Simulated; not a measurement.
# CH4, r2SCAN: a self-consistent calculation at fixed positions

Program: an electronic-structure code (development build), plane waves with its own PAW datasets. The system is an isolated atom, molecule or cluster in a periodic box.

## Input

Lengths are in Å, energies in eV and positions fractional. Keys for the starting density, mixing and convergence are left out.

```yaml
crystal:
  lattice:
    - [9.178398, 0.0, 0.0]
    - [0.0, 9.020308, 0.0]
    - [0.0, 0.0, 9.25639]
  atoms:
    - { symbol: C, position: [0.512829114, 0.498979868, 0.498562964] }
    - { symbol: H, position: [0.518637619, 0.582668314, 0.406687747] }
    - { symbol: H, position: [0.534208252, 0.558513634, 0.593312253] }
    - { symbol: H, position: [0.589856463, 0.417331686, 0.463368593] }
    - { symbol: H, position: [0.410143537, 0.456239428, 0.493849389] }
kpoints:
  mp_grid: { grid: [1, 1, 1], shift: [0.0, 0.0, 0.0] }
magnetization:
  spin_polarized: true
scf:
  occupations: { method: fermi_dirac }
hamiltonian:
  pseudopotentials: { kind: paw }
  xc: r2scan
total_charge: 1
basis:
  ecutwfc: 500
```

## Result

- Free energy: -305.3552 eV per cell, -61.0710 eV per atom (its zero depends on the PAW datasets)
- Energy extrapolated to zero smearing: -305.3551 eV per cell
- Valence electrons: 7
- k-points at the start of the run: 1
- Spin: collinear
- Total spin moment of the cell: about 1.0 μB

Electrons near each atom are the smooth valence density's integral over a sphere (radii in Å: C 1.06, H 0.66). The spheres may overlap, only waves up to 11 Å⁻¹ are summed, and the values aren't ionic charges. The spin moments are the program's own, from other spheres that don't overlap.

| Atom | Electrons | Spin moment, μB |
|---|---|---|
| C 1 | 4.49 | 0.10 |
| H 2 | 0.60 | 0.23 |
| H 3 | 0.88 | 0.02 |
| H 4 | 0.82 | 0.05 |
| H 5 | 0.95 | 0.00 |

Long-wave Fourier components of the smooth valence density, as its integral over the cell times exp(-iG·r), in electrons:

| h k l | d, Å | Re | Im |
|---|---|---|---|
| 0 0 1 | 9.256 | -6.46 | -0.15 |
| 1 0 0 | 9.178 | -6.41 | 0.51 |
| 0 1 0 | 9.020 | -6.44 | -0.02 |
| 1 0 1 | 6.518 | 5.95 | -0.32 |
| 1 0 -1 | 6.518 | 5.87 | -0.57 |
| 0 1 1 | 6.460 | 5.84 | 0.20 |
| 0 1 -1 | 6.460 | 6.06 | -0.03 |
| 1 1 0 | 6.434 | 5.87 | -0.48 |
| 1 -1 0 | 6.434 | 5.93 | -0.39 |
| 1 1 1 | 5.283 | -5.37 | 0.22 |
| 1 1 -1 | 5.283 | -5.50 | 0.50 |
| 1 -1 1 | 5.283 | -5.60 | 0.35 |
| 1 -1 -1 | 5.283 | -5.34 | 0.45 |
| 0 0 2 | 4.628 | 5.09 | 0.28 |

This state isn't known to be the ground state.
